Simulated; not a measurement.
# S4SnTaCd, a composed functional: a self-consistent calculation at fixed positions

Program: an electronic-structure code (development build), plane waves with its own PAW datasets. The cell is a known structure type with other elements put in, at an estimated volume. It was generated, and needn't be a real material.

## Input

Lengths are in Å, energies in eV and positions fractional. Keys for the starting density, mixing and convergence are left out.

```yaml
crystal:
  lattice:
    - [3.868168, 0.0, 0.0]
    - [-1.934084, 3.349933, 0.0]
    - [0.0, 0.0, 12.572782]
  atoms:
    - { symbol: S, position: [0.0, 0.0, 0.342] }
    - { symbol: S, position: [0.3333, 0.6667, 0.102] }
    - { symbol: Sn, position: [0.3333, 0.6667, 0.286] }
    - { symbol: Ta, position: [0.3333, 0.6667, 0.804] }
    - { symbol: Cd, position: [0.0, 0.0, 0.537] }
    - { symbol: S, position: [0.6667, 0.3333, 0.923] }
    - { symbol: S, position: [0.3333, 0.6667, 0.611] }
kpoints:
  mp_grid: { grid: [5, 5, 2], shift: [0.0, 0.0, 0.0] }
magnetization:
  spin_polarized: false
scf:
  occupations: { method: fermi_dirac }
  lower_state_search: "off"
hamiltonian:
  pseudopotentials: { kind: paw }
  xc: { exchange: slater, correlation: pbe }
basis:
  ecutwfc: 420
```

## Result

- Free energy: -26893.4166 eV per cell, -3841.9167 eV per atom (its zero depends on the PAW datasets)
- Energy extrapolated to zero smearing: -26893.3032 eV per cell
- Valence electrons: 71
- k-points at the start of the run: 18
- Spin: not polarised

Electrons near each atom are the smooth valence density's integral over a sphere (radii in Å: S 1.32, Sn 1.40, Ta 1.40, Cd 1.40). The spheres may overlap, only waves up to 11 Å⁻¹ are summed, and the values aren't ionic charges.

| Atom | Electrons |
|---|---|
| S 1 | 5.61 |
| S 2 | 5.08 |
| Sn 3 | 12.69 |
| Ta 4 | 10.79 |
| Cd 5 | 18.99 |
| S 6 | 5.06 |
| S 7 | 5.49 |

Long-wave Fourier components of the smooth valence density, as its integral over the cell times exp(-iG·r), in electrons:

| h k l | d, Å | Re | Im |
|---|---|---|---|
| 0 0 1 | 12.573 | -15.6 | 1.18 |
| 0 0 2 | 6.286 | -0.03 | 2.73 |
| 0 0 3 | 4.191 | -8.59 | 16.3 |
| 1 0 0 | 3.350 | 4.89 | -16.5 |
| 0 1 0 | 3.350 | 4.89 | 16.5 |
| 1 -1 0 | 3.350 | 4.87 | 16.5 |
| 1 0 1 | 3.237 | -19.3 | 2.83 |
| 1 0 -1 | 3.237 | -14.1 | 0.81 |
| 0 1 1 | 3.237 | -14.1 | -0.81 |
| 0 1 -1 | 3.237 | -19.3 | -2.83 |
| 1 -1 1 | 3.237 | -14.1 | -0.81 |
| 1 -1 -1 | 3.237 | -19.3 | -2.83 |
| 0 0 4 | 3.143 | 6.85 | -26.2 |
| 0 1 2 | 2.956 | 15.2 | -16.7 |

This state isn't known to be the ground state.
